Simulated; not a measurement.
# ReRuAs4, a composed functional: a self-consistent calculation at fixed positions

Program: an electronic-structure code (development build), plane waves with its own PAW datasets. The cell is a crystal's, with a point defect. It was generated, and needn't be a real material.

## Input

Lengths are in Å, energies in eV and positions fractional. Keys for the starting density, mixing and convergence are left out.

```yaml
crystal:
  lattice:
    - [5.596346, 0.007992, -0.02438]
    - [0.009104, 6.346273, -0.002067]
    - [-0.013333, -0.000992, 3.052128]
  atoms:
    - { symbol: Re, position: [0.004113, 0.996586, 0.99804] }
    - { symbol: Ru, position: [0.505052, 0.496874, 0.497599] }
    - { symbol: As, position: [0.168467, 0.369569, 0.987806] }
    - { symbol: As, position: [0.828963, 0.6402, 0.010052] }
    - { symbol: As, position: [0.671268, 0.133052, 0.493829] }
    - { symbol: As, position: [0.33845, 0.872005, 0.48378] }
kpoints:
  mp_grid: { grid: [2, 2, 4], shift: [0, 0, 0] }
magnetization:
  spin_polarized: false
scf:
  occupations: { method: fermi_dirac, width: 0.0354 }
hamiltonian:
  pseudopotentials: { kind: paw }
  xc: { preset: r2scan0, exx: 0.16 }
basis:
  ecutwfc: 500
```

## Result

The hybrid ran on the mesh above. Its free energy and density were then corrected to a 3×3×6 mesh, by adding the change that an r2SCAN run showed between the two meshes.

- Free energy: -36225.3453 eV per cell, -6037.5575 eV per atom (its zero depends on the PAW datasets)
- Valence electrons: 91
- k-points at the start of the run: 12
- Spin: not polarised

Electrons near each atom are the smooth valence density's integral over a sphere (radii in Å: Re 1.40, Ru 1.40, As 1.40). The spheres may overlap, only waves up to 11 Å⁻¹ are summed, and the values aren't ionic charges.

| Atom | Electrons |
|---|---|
| Re 1 | 13.77 |
| Ru 2 | 15.26 |
| As 3 | 14.14 |
| As 4 | 14.20 |
| As 5 | 14.23 |
| As 6 | 14.22 |

Long-wave Fourier components of the smooth valence density, as its integral over the cell times exp(-iG·r), in electrons:

| h k l | d, Å | Re | Im |
|---|---|---|---|
| 0 1 0 | 6.346 | -0.59 | 0.25 |
| 1 0 0 | 5.596 | -1.74 | 0.61 |
| 1 1 0 | 4.203 | 6.74 | 0.01 |
| 1 -1 0 | 4.191 | 7.82 | -0.49 |
| 0 2 0 | 3.173 | 14.6 | 0.99 |
| 0 0 1 | 3.052 | -1.38 | -1.34 |
| 2 0 0 | 2.798 | -3.24 | -0.54 |
| 1 2 0 | 2.764 | 30.7 | -1.79 |
| 1 -2 0 | 2.757 | -34.5 | -1.11 |
| 0 1 -1 | 2.751 | -10.3 | 1.76 |
| 0 1 1 | 2.750 | -7.50 | 0.15 |
| 1 0 -1 | 2.689 | 33.6 | -1.66 |
| 1 0 1 | 2.670 | 34.7 | 0.25 |
| 2 1 0 | 2.563 | -23.9 | 1.58 |

This state isn't known to be the ground state.
